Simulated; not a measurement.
# Sr6Te6, PBE: a self-consistent calculation at fixed positions

Program: an electronic-structure code (development build), plane waves with its own PAW datasets. The cell is a slab in vacuum. It was generated, and needn't be a real material.

## Input

Lengths are in Å, energies in eV and positions fractional. Keys for the starting density, mixing and convergence are left out.

```yaml
crystal:
  lattice:
    - [4.588059, 0.0, 0.0]
    - [-0.027214, -4.585025, 0.0]
    - [0.0, 0.0, 31.77807629]
  atoms:
    - { symbol: Sr, position: [0.765138, 0.764968, 0.24810917] }
    - { symbol: Sr, position: [0.245394, 0.273651, 0.33735247] }
    - { symbol: Sr, position: [0.796398, 0.724218, 0.44872091] }
    - { symbol: Sr, position: [0.177425, 0.370643, 0.53320191] }
    - { symbol: Sr, position: [0.725003, 0.74056, 0.64775993] }
    - { symbol: Sr, position: [0.162511, 0.232923, 0.76234244] }
    - { symbol: Te, position: [0.238711, 0.227721, 0.23765756] }
    - { symbol: Te, position: [0.80101, 0.746138, 0.33696541] }
    - { symbol: Te, position: [0.204741, 0.222905, 0.43290731] }
    - { symbol: Te, position: [0.703886, 0.715192, 0.55011693] }
    - { symbol: Te, position: [0.214363, 0.220552, 0.65008229] }
    - { symbol: Te, position: [0.68201, 0.646915, 0.74190861] }
kpoints:
  mp_grid: { grid: [4, 4, 1], shift: [0.0, 0.5, 0.0] }
magnetization:
  spin_polarized: false
scf:
  occupations: { method: fermi_dirac }
hamiltonian:
  pseudopotentials: { kind: paw }
  xc: pbe
basis:
  ecutwfc: 420
efield:
  axis: 3
  dipole_correction: true
```

## Result

- Free energy: -63161.5041 eV per cell, -5263.4587 eV per atom (its zero depends on the PAW datasets)
- Energy extrapolated to zero smearing: -63161.5035 eV per cell
- Valence electrons: 156
- k-points at the start of the run: 8
- Spin: not polarised

Electrons near each atom are the smooth valence density's integral over a sphere (radii in Å: Sr 1.40, Te 1.40). The spheres may overlap, only waves up to 11 Å⁻¹ are summed, and the values aren't ionic charges.

| Atom | Electrons |
|---|---|
| Sr 1 | 8.11 |
| Sr 2 | 8.11 |
| Sr 3 | 8.08 |
| Sr 4 | 8.15 |
| Sr 5 | 8.09 |
| Sr 6 | 8.02 |
| Te 7 | 14.25 |
| Te 8 | 14.33 |
| Te 9 | 14.31 |
| Te 10 | 14.36 |
| Te 11 | 14.22 |
| Te 12 | 14.25 |

Long-wave Fourier components of the smooth valence density, as its integral over the cell times exp(-iG·r), in electrons:

| h k l | d, Å | Re | Im |
|---|---|---|---|
| 0 0 1 | 31.778 | -76.2 | -3.90 |
| 0 0 2 | 15.889 | -29.9 | -0.17 |
| 0 0 3 | 10.593 | 17.9 | 1.80 |
| 0 0 4 | 7.944 | 23.7 | 2.12 |
| 0 0 5 | 6.356 | 0.56 | -0.83 |
| 0 0 6 | 5.296 | -17.2 | -2.52 |
| 1 0 0 | 4.588 | 10.6 | -0.10 |
| 0 1 0 | 4.585 | -10.3 | -0.48 |
| 1 0 1 | 4.541 | -15.2 | -9.99 |
| 1 0 -1 | 4.541 | 0.91 | 5.96 |
| 0 0 7 | 4.540 | -13.7 | -0.38 |
| 0 1 1 | 4.538 | 1.01 | -12.5 |
| 0 1 -1 | 4.538 | 11.7 | 5.39 |
| 1 0 2 | 4.408 | 1.37 | 8.29 |

This state isn't known to be the ground state.
